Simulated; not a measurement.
# Tb2Ni2Mg3, r2SCAN +U: a self-consistent calculation at fixed positions

Program: an electronic-structure code (development build), plane waves with its own PAW datasets. The cell is strained, with displaced atoms. It was generated, and needn't be a real material.

## Input

Lengths are in Å, energies in eV and positions fractional. Keys for the starting density, mixing and convergence are left out.

```yaml
crystal:
  lattice:
    - [3.86823, 0.001474, -0.00229]
    - [1.930187, -10.319481, -0.00186]
    - [0.002105, -0.000247, -3.56269]
  atoms:
    - { symbol: Tb, position: [0.141928, 0.650337, 0.015349] }
    - { symbol: Tb, position: [0.889597, 0.33277, 0.996168] }
    - { symbol: Ni, position: [0.251271, 0.446046, 0.487833] }
    - { symbol: Ni, position: [0.734934, 0.579271, 0.49824] }
    - { symbol: Mg, position: [0.376055, 0.167252, 0.406031] }
    - { symbol: Mg, position: [0.663806, 0.834327, 0.484963] }
    - { symbol: Mg, position: [0.923842, 0.016954, 0.022286] }
kpoints:
  mp_grid: { grid: [5, 2, 5], shift: [0.5, 0.5, 0.0] }
magnetization:
  spin_polarized: false
scf:
  occupations: { method: fermi_dirac }
hamiltonian:
  pseudopotentials: { kind: paw }
  xc: r2scan
  hubbard:
    projectors: all-electron-ortho-atomic
    sites:
      - { species: Ni, l: d, u_eff: 2.59 }
      - { species: Tb, l: f, u_eff: 2.02 }
basis:
  ecutwfc: 500
```

## Result

- Free energy: -37369.2274 eV per cell, -5338.4611 eV per atom (its zero depends on the PAW datasets)
- Energy extrapolated to zero smearing: -37369.1263 eV per cell
- Valence electrons: 104
- k-points at the start of the run: 25
- Spin: not polarised

Electrons near each atom are the smooth valence density's integral over a sphere (radii in Å: Tb 1.40, Ni 1.38, Mg 1.40). The spheres may overlap, only waves up to 11 Å⁻¹ are summed, and the values aren't ionic charges.

| Atom | Electrons |
|---|---|
| Tb 1 | 16.94 |
| Tb 2 | 16.89 |
| Ni 3 | 17.93 |
| Ni 4 | 17.98 |
| Mg 5 | 9.05 |
| Mg 6 | 8.98 |
| Mg 7 | 8.90 |

Eigenvalues of the Hubbard occupation matrices (for one spin):

- Tb 1 4f: 0.03 0.04 0.06 1.00 1.00 1.00 1.00
- Tb 2 4f: 0.04 0.05 0.06 1.00 1.00 1.00 1.00
- Ni 3 3d: 0.86 0.89 0.90 0.91 0.93
- Ni 4 3d: 0.86 0.88 0.90 0.91 0.93

Long-wave Fourier components of the smooth valence density, as its integral over the cell times exp(-iG·r), in electrons:

| h k l | d, Å | Re | Im |
|---|---|---|---|
| 0 1 0 | 10.320 | -32.3 | 0.44 |
| 0 2 0 | 5.160 | 8.61 | -6.59 |
| 1 0 0 | 3.803 | 14.7 | 2.88 |
| 1 1 0 | 3.801 | -13.1 | 4.99 |
| 0 0 1 | 3.563 | -9.97 | -8.31 |
| 0 3 0 | 3.440 | 8.19 | 3.96 |
| 1 -1 0 | 3.373 | 0.45 | 8.78 |
| 1 2 0 | 3.371 | -1.46 | 0.16 |
| 0 1 1 | 3.368 | 11.1 | -6.41 |
| 0 1 -1 | 3.368 | 15.5 | -2.98 |
| 0 2 1 | 2.932 | -17.6 | 0.09 |
| 0 2 -1 | 2.932 | -10.1 | -1.23 |
| 1 -2 0 | 2.824 | 6.42 | -2.95 |
| 1 3 0 | 2.822 | 8.38 | 5.78 |

This state isn't known to be the ground state.
